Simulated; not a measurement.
# La2Se4V2O2, PBE: a self-consistent calculation at fixed positions

Program: an electronic-structure code (development build), plane waves with its own PAW datasets. The cell is disordered. It was generated, and needn't be a real material.

## Input

Lengths are in Å, energies in eV and positions fractional. Keys for the starting density, mixing and convergence are left out.

```yaml
crystal:
  lattice:
    - [5.583731, -0.829919, -0.811758]
    - [-0.009833, 5.646453, 0.251429]
    - [-0.943521, 0.112493, 6.812007]
  atoms:
    - { symbol: La, position: [0.207316, 0.576718, 0.353836] }
    - { symbol: La, position: [0.937848, 0.057395, 0.064996] }
    - { symbol: Se, position: [0.383384, 0.910381, 0.908995] }
    - { symbol: Se, position: [0.64115, 0.82129, 0.672087] }
    - { symbol: Se, position: [0.526808, 0.030503, 0.272355] }
    - { symbol: Se, position: [0.710502, 0.411605, 0.452724] }
    - { symbol: V, position: [0.055437, 0.131844, 0.629992] }
    - { symbol: V, position: [0.581653, 0.506177, 0.047066] }
    - { symbol: O, position: [0.463846, 0.375703, 0.70581] }
    - { symbol: O, position: [0.857085, 0.783985, 0.450477] }
kpoints:
  mp_grid: { grid: [4, 3, 3], shift: [0.0, 0.0, 0.5] }
magnetization:
  spin_polarized: false
scf:
  occupations: { method: fermi_dirac }
  lower_state_search: "off"
hamiltonian:
  pseudopotentials: { kind: paw }
  xc: pbe
basis:
  ecutwfc: 420
```

## Result

- Free energy: -41333.2269 eV per cell, -4133.3227 eV per atom (its zero depends on the PAW datasets)
- Energy extrapolated to zero smearing: -41332.9928 eV per cell
- Valence electrons: 124
- k-points at the start of the run: 19
- Spin: not polarised

Electrons near each atom are the smooth valence density's integral over a sphere (radii in Å: La 1.40, Se 1.40, V 1.40, O 0.95). The spheres may overlap, only waves up to 11 Å⁻¹ are summed, and the values aren't ionic charges.

| Atom | Electrons |
|---|---|
| La 1 | 8.25 |
| La 2 | 8.25 |
| Se 3 | 15.10 |
| Se 4 | 14.97 |
| Se 5 | 15.13 |
| Se 6 | 15.08 |
| V 7 | 11.78 |
| V 8 | 11.72 |
| O 9 | 5.44 |
| O 10 | 5.54 |

Long-wave Fourier components of the smooth valence density, as its integral over the cell times exp(-iG·r), in electrons:

| h k l | d, Å | Re | Im |
|---|---|---|---|
| 0 0 1 | 6.606 | -11.6 | 0.69 |
| 0 1 0 | 5.584 | 13.8 | 4.65 |
| 1 0 0 | 5.423 | -28.5 | 17.6 |
| 1 0 -1 | 4.895 | -16.0 | -15.9 |
| 0 1 1 | 4.305 | 3.42 | 12.8 |
| 0 1 -1 | 4.225 | 16.1 | -2.49 |
| 1 -1 0 | 4.201 | 3.16 | 0.73 |
| 1 -1 -1 | 3.973 | 6.11 | -18.8 |
| 1 0 1 | 3.724 | -7.04 | -13.2 |
| 1 1 0 | 3.640 | -0.17 | -18.8 |
| 1 1 -1 | 3.446 | -8.84 | -4.78 |
| 0 0 2 | 3.303 | 5.24 | -1.79 |
| 1 0 -2 | 3.240 | 1.08 | 17.0 |
| 1 -1 1 | 3.231 | -14.8 | 18.2 |

This state isn't known to be the ground state.
